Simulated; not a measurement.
# K2CaC2O6, PBE: a self-consistent calculation at fixed positions

Program: an electronic-structure code (development build), plane waves with its own PAW datasets. The cell is strained, with displaced atoms. It was generated, and needn't be a real material.

## Input

Lengths are in Å, energies in eV and positions fractional. Keys for the starting density, mixing and convergence are left out.

```yaml
crystal:
  lattice:
    - [5.561286, -0.008829, -0.009249]
    - [-2.788289, 4.796586, 0.003455]
    - [-2.793585, 1.600283, 6.243505]
  atoms:
    - { symbol: K, position: [0.198188, 0.786762, 0.618687] }
    - { symbol: K, position: [0.80089, 0.210426, 0.369631] }
    - { symbol: Ca, position: [0.004663, 0.998093, 0.995804] }
    - { symbol: C, position: [0.593331, 0.405561, 0.769737] }
    - { symbol: C, position: [0.408328, 0.587803, 0.232353] }
    - { symbol: O, position: [0.705462, 0.270112, 0.757037] }
    - { symbol: O, position: [0.71325, 0.685596, 0.754042] }
    - { symbol: O, position: [0.303638, 0.268082, 0.762882] }
    - { symbol: O, position: [0.271491, 0.75098, 0.231725] }
    - { symbol: O, position: [0.694013, 0.725787, 0.235122] }
    - { symbol: O, position: [0.269494, 0.309928, 0.234742] }
kpoints:
  mp_grid: { grid: [4, 4, 3], shift: [0.5, 0.5, 0.0] }
magnetization:
  spin_polarized: false
scf:
  occupations: { method: fermi_dirac }
  lower_state_search: "off"
hamiltonian:
  pseudopotentials: { kind: paw }
  xc: pbe
basis:
  ecutwfc: 420
```

## Result

- Free energy: -8805.4327 eV per cell, -800.4939 eV per atom (its zero depends on the PAW datasets)
- Energy extrapolated to zero smearing: -8805.4327 eV per cell
- Valence electrons: 72
- k-points at the start of the run: 24
- Spin: not polarised

Electrons near each atom are the smooth valence density's integral over a sphere (radii in Å: K 1.40, Ca 1.40, C 1.06, O 0.95). The spheres may overlap, only waves up to 11 Å⁻¹ are summed, and the values aren't ionic charges.

| Atom | Electrons |
|---|---|
| K 1 | 7.84 |
| K 2 | 7.84 |
| Ca 3 | 8.50 |
| C 4 | 5.70 |
| C 5 | 5.00 |
| O 6 | 6.01 |
| O 7 | 5.89 |
| O 8 | 5.83 |
| O 9 | 5.75 |
| O 10 | 5.82 |
| O 11 | 5.87 |

Long-wave Fourier components of the smooth valence density, as its integral over the cell times exp(-iG·r), in electrons:

| h k l | d, Å | Re | Im |
|---|---|---|---|
| 0 0 1 | 6.239 | 0.95 | -0.08 |
| 1 -1 -1 | 4.668 | -1.13 | -1.01 |
| 1 0 0 | 4.649 | -0.85 | -0.52 |
| 0 1 0 | 4.643 | -0.35 | 0.01 |
| 1 0 -1 | 4.279 | 8.08 | 0.56 |
| 1 -1 0 | 4.278 | 8.95 | -1.43 |
| 0 1 1 | 4.265 | 9.28 | -0.77 |
| 1 -1 -2 | 3.361 | -1.15 | 0.12 |
| 0 1 -1 | 3.349 | -1.44 | 0.35 |
| 1 0 1 | 3.347 | -1.99 | -1.56 |
| 0 0 2 | 3.120 | -25.6 | -1.03 |
| 1 0 -2 | 2.957 | 26.0 | -1.17 |
| 1 -1 1 | 2.952 | 25.7 | 0.59 |
| 0 1 2 | 2.949 | 25.9 | 1.52 |

This state isn't known to be the ground state.
